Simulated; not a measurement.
# Te2Cu3O6Cl2, r2SCAN: a self-consistent calculation at fixed positions

Program: an electronic-structure code (development build), plane waves with its own PAW datasets. The cell is a known structure type with other elements put in, at an estimated volume. It was generated, and needn't be a real material.

## Input

Lengths are in Å, energies in eV and positions fractional. Keys for the starting density, mixing and convergence are left out.

```yaml
crystal:
  lattice:
    - [-7.994722, 0.0, 0.0]
    - [-1.357696, -3.060505, 4.335084]
    - [-1.357696, 3.060505, 4.335084]
  atoms:
    - { symbol: Te, position: [0.76057, 0.66206, 0.66206] }
    - { symbol: Te, position: [0.23943, 0.33794, 0.33794] }
    - { symbol: Cu, position: [0.64117, 0.08294, 0.08294] }
    - { symbol: Cu, position: [0.35883, 0.91706, 0.91706] }
    - { symbol: O, position: [0.6325, 0.3858, 0.779] }
    - { symbol: O, position: [0.3675, 0.221, 0.6142] }
    - { symbol: O, position: [0.3675, 0.6142, 0.221] }
    - { symbol: O, position: [0.6325, 0.779, 0.3858] }
    - { symbol: Cu, position: [0.5, 0.5, 0.5] }
    - { symbol: O, position: [0.3717, 0.1405, 0.1405] }
    - { symbol: O, position: [0.6283, 0.8595, 0.8595] }
    - { symbol: Cl, position: [0.86042, 0.21243, 0.21243] }
    - { symbol: Cl, position: [0.13958, 0.78757, 0.78757] }
kpoints:
  mp_grid: { grid: [3, 4, 4], shift: [0.0, 0.0, 0.0] }
magnetization:
  spin_polarized: false
scf:
  occupations: { method: gaussian, width: 0.2788 }
  lower_state_search: "off"
hamiltonian:
  pseudopotentials: { kind: paw }
  xc: r2scan
basis:
  ecutwfc: 500
```

## Result

- Free energy: -39457.0767 eV per cell, -3035.1597 eV per atom (its zero depends on the PAW datasets)
- Energy extrapolated to zero smearing: -39456.9906 eV per cell
- Valence electrons: 139
- k-points at the start of the run: 17
- Spin: not polarised

Electrons near each atom are the smooth valence density's integral over a sphere (radii in Å: Te 1.40, Cu 1.40, O 0.95, Cl 1.28). The spheres may overlap, only waves up to 11 Å⁻¹ are summed, and the values aren't ionic charges.

| Atom | Electrons |
|---|---|
| Te 1 | 14.98 |
| Te 2 | 14.98 |
| Cu 3 | 19.12 |
| Cu 4 | 19.12 |
| O 5 | 5.84 |
| O 6 | 5.84 |
| O 7 | 5.84 |
| O 8 | 5.84 |
| Cu 9 | 19.30 |
| O 10 | 5.84 |
| O 11 | 5.84 |
| Cl 12 | 6.19 |
| Cl 13 | 6.19 |

Long-wave Fourier components of the smooth valence density, as its integral over the cell times exp(-iG·r), in electrons:

| h k l | d, Å | Re | Im |
|---|---|---|---|
| 1 0 0 | 7.629 | -54.3 | 0.00 |
| 0 0 1 | 5.000 | 2.61 | 0.00 |
| 0 1 0 | 5.000 | 2.61 | 0.00 |
| 1 0 1 | 4.558 | -9.70 | 0.00 |
| 1 1 0 | 4.558 | -9.70 | 0.00 |
| 1 1 1 | 4.372 | 13.2 | 0.00 |
| 0 1 1 | 4.335 | 22.0 | 0.00 |
| 1 0 -1 | 3.886 | 6.09 | 0.00 |
| 1 -1 0 | 3.886 | 6.09 | 0.00 |
| 2 0 0 | 3.815 | -16.2 | 0.00 |
| 2 1 1 | 3.414 | -4.91 | 0.00 |
| 1 -1 -1 | 3.362 | -81.3 | 0.00 |
| 2 0 1 | 3.321 | -9.07 | 0.00 |
| 2 1 0 | 3.321 | -9.07 | 0.00 |

This state isn't known to be the ground state.
